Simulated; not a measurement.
# Ag2Al2Se4, a composed functional: a self-consistent calculation at fixed positions

Program: an electronic-structure code (development build), plane waves with its own PAW datasets. The cell is a known structure type with other elements put in, then strained and with its atoms displaced. It was generated, and needn't be a real material.

## Input

Lengths are in Å, energies in eV and positions fractional. Keys for the starting density, mixing and convergence are left out.

```yaml
crystal:
  lattice:
    - [-0.076206, 5.800886, 0.19097]
    - [5.811801, -0.076206, -0.074989]
    - [2.935347, 2.690315, -5.293769]
  atoms:
    - { symbol: Ag, position: [0.996066, 0.022479, 0.008026] }
    - { symbol: Ag, position: [0.736539, 0.240103, 0.497272] }
    - { symbol: Al, position: [0.510312, 0.510535, 0.978886] }
    - { symbol: Al, position: [0.236775, 0.700309, 0.520975] }
    - { symbol: Se, position: [0.368411, 0.394664, 0.733124] }
    - { symbol: Se, position: [0.515142, 0.10095, 0.277311] }
    - { symbol: Se, position: [0.867781, 0.826738, 0.745195] }
    - { symbol: Se, position: [0.156047, 0.588504, 0.278712] }
kpoints:
  mp_grid: { grid: [4, 4, 4], shift: [0.0, 0.5, 0.0] }
magnetization:
  spin_polarized: false
scf:
  occupations: { method: fermi_dirac }
  lower_state_search: "off"
hamiltonian:
  pseudopotentials: { kind: paw }
  xc: { exchange: { pbe: 0.57, rpw86: 0.43 }, correlation: pbe }
basis:
  ecutwfc: 420
```

## Result

- Free energy: -38241.9673 eV per cell, -4780.2459 eV per atom (its zero depends on the PAW datasets)
- Energy extrapolated to zero smearing: -38241.9673 eV per cell
- Valence electrons: 108
- k-points at the start of the run: 32
- Spin: not polarised

Electrons near each atom are the smooth valence density's integral over a sphere (radii in Å: Ag 1.40, Al 1.40, Se 1.40). The spheres may overlap, only waves up to 11 Å⁻¹ are summed, and the values aren't ionic charges.

| Atom | Electrons |
|---|---|
| Ag 1 | 18.01 |
| Ag 2 | 18.15 |
| Al 3 | 2.43 |
| Al 4 | 2.97 |
| Se 5 | 15.46 |
| Se 6 | 15.29 |
| Se 7 | 15.27 |
| Se 8 | 15.29 |

Long-wave Fourier components of the smooth valence density, as the integral over the cell of the density times exp(-iG·r), in electrons:

| h k l | d, Å | Re | Im |
|---|---|---|---|
| 0 0 1 | 5.342 | -6.84 | -0.41 |
| 1 0 0 | 5.234 | 7.36 | 4.98 |
| 0 1 1 | 5.156 | 9.89 | 8.18 |
| 0 1 0 | 5.052 | 9.94 | -14.0 |
| 1 0 1 | 4.959 | 7.95 | -6.45 |
| 1 -1 0 | 4.153 | 2.18 | -0.04 |
| 1 1 1 | 4.051 | -1.97 | -4.22 |
| 1 -1 -1 | 3.385 | 30.7 | -40.5 |
| 1 1 0 | 3.272 | 15.8 | 42.1 |
| 1 1 2 | 3.185 | 34.7 | -42.6 |
| 1 -1 1 | 3.182 | 29.2 | 43.7 |
| 1 0 -1 | 3.125 | 22.8 | -14.1 |
| 0 1 2 | 3.070 | 16.3 | -16.7 |
| 0 1 -1 | 3.004 | 16.5 | 14.8 |

This state isn't known to be the ground state.
